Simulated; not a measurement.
# P6Cs2Sb, PBE: a self-consistent calculation at fixed positions

Program: an electronic-structure code (development build), plane waves with its own PAW datasets. The cell is a slab in vacuum. It was generated, and needn't be a real material.

## Input

Lengths are in Å, energies in eV and positions fractional. Keys for the starting density, mixing and convergence are left out.

```yaml
crystal:
  lattice:
    - [6.922422, 0.0, 0.0]
    - [3.355689, 6.01286, 0.0]
    - [0.0, 0.0, 20.00049513]
  atoms:
    - { symbol: P, position: [0.053257, 0.467606, 0.56513452] }
    - { symbol: P, position: [0.506423, 0.995469, 0.56785308] }
    - { symbol: P, position: [0.364088, 0.809896, 0.43046722] }
    - { symbol: P, position: [0.832853, 0.333848, 0.43194023] }
    - { symbol: P, position: [0.357979, 0.314023, 0.42498948] }
    - { symbol: P, position: [0.021219, 0.974332, 0.57501052] }
    - { symbol: Cs, position: [0.516878, 0.489826, 0.5623266] }
    - { symbol: Cs, position: [0.840531, 0.798528, 0.42973433] }
    - { symbol: Sb, position: [0.163053, 0.133251, 0.50568173] }
kpoints:
  mp_grid: { grid: [3, 3, 1], shift: [0.0, 0.5, 0.0] }
magnetization:
  spin_polarized: false
scf:
  occupations: { method: fermi_dirac }
  lower_state_search: "off"
hamiltonian:
  pseudopotentials: { kind: paw }
  xc: pbe
efield:
  axis: 3
  dipole_correction: true
basis:
  ecutwfc: 420
```

## Result

- Free energy: -22350.3488 eV per cell, -2483.3721 eV per atom (its zero depends on the PAW datasets)
- Energy extrapolated to zero smearing: -22350.1817 eV per cell
- Valence electrons: 63
- k-points at the start of the run: 5
- Spin: not polarised

Electrons near each atom are the smooth valence density's integral over a sphere (radii in Å: P 1.39, Cs 1.40, Sb 1.40). The spheres may overlap, only waves up to 11 Å⁻¹ are summed, and the values aren't ionic charges.

| Atom | Electrons |
|---|---|
| P 1 | 4.18 |
| P 2 | 4.12 |
| P 3 | 4.11 |
| P 4 | 4.11 |
| P 5 | 3.92 |
| P 6 | 4.30 |
| Cs 7 | 6.74 |
| Cs 8 | 6.73 |
| Sb 9 | 13.60 |

Long-wave Fourier components of the smooth valence density, as its integral over the cell times exp(-iG·r), in electrons:

| h k l | d, Å | Re | Im |
|---|---|---|---|
| 0 0 1 | 20.000 | -57.2 | 0.00 |
| 0 0 2 | 10.000 | 42.2 | -0.29 |
| 0 0 3 | 6.667 | -23.5 | 0.97 |
| 1 0 0 | 6.045 | 4.24 | -8.89 |
| 0 1 0 | 6.013 | 5.86 | -7.00 |
| 1 1 0 | 5.954 | -3.18 | -10.2 |
| 1 0 1 | 5.786 | -2.38 | 8.17 |
| 1 0 -1 | 5.786 | -6.21 | 9.62 |
| 0 1 1 | 5.758 | -4.22 | 6.87 |
| 0 1 -1 | 5.758 | -7.46 | 7.38 |
| 1 1 1 | 5.706 | 4.18 | 12.3 |
| 1 1 -1 | 5.706 | 2.09 | 8.31 |
| 1 0 2 | 5.173 | 1.08 | -7.54 |
| 1 0 -2 | 5.173 | 7.82 | -10.2 |

This state isn't known to be the ground state.
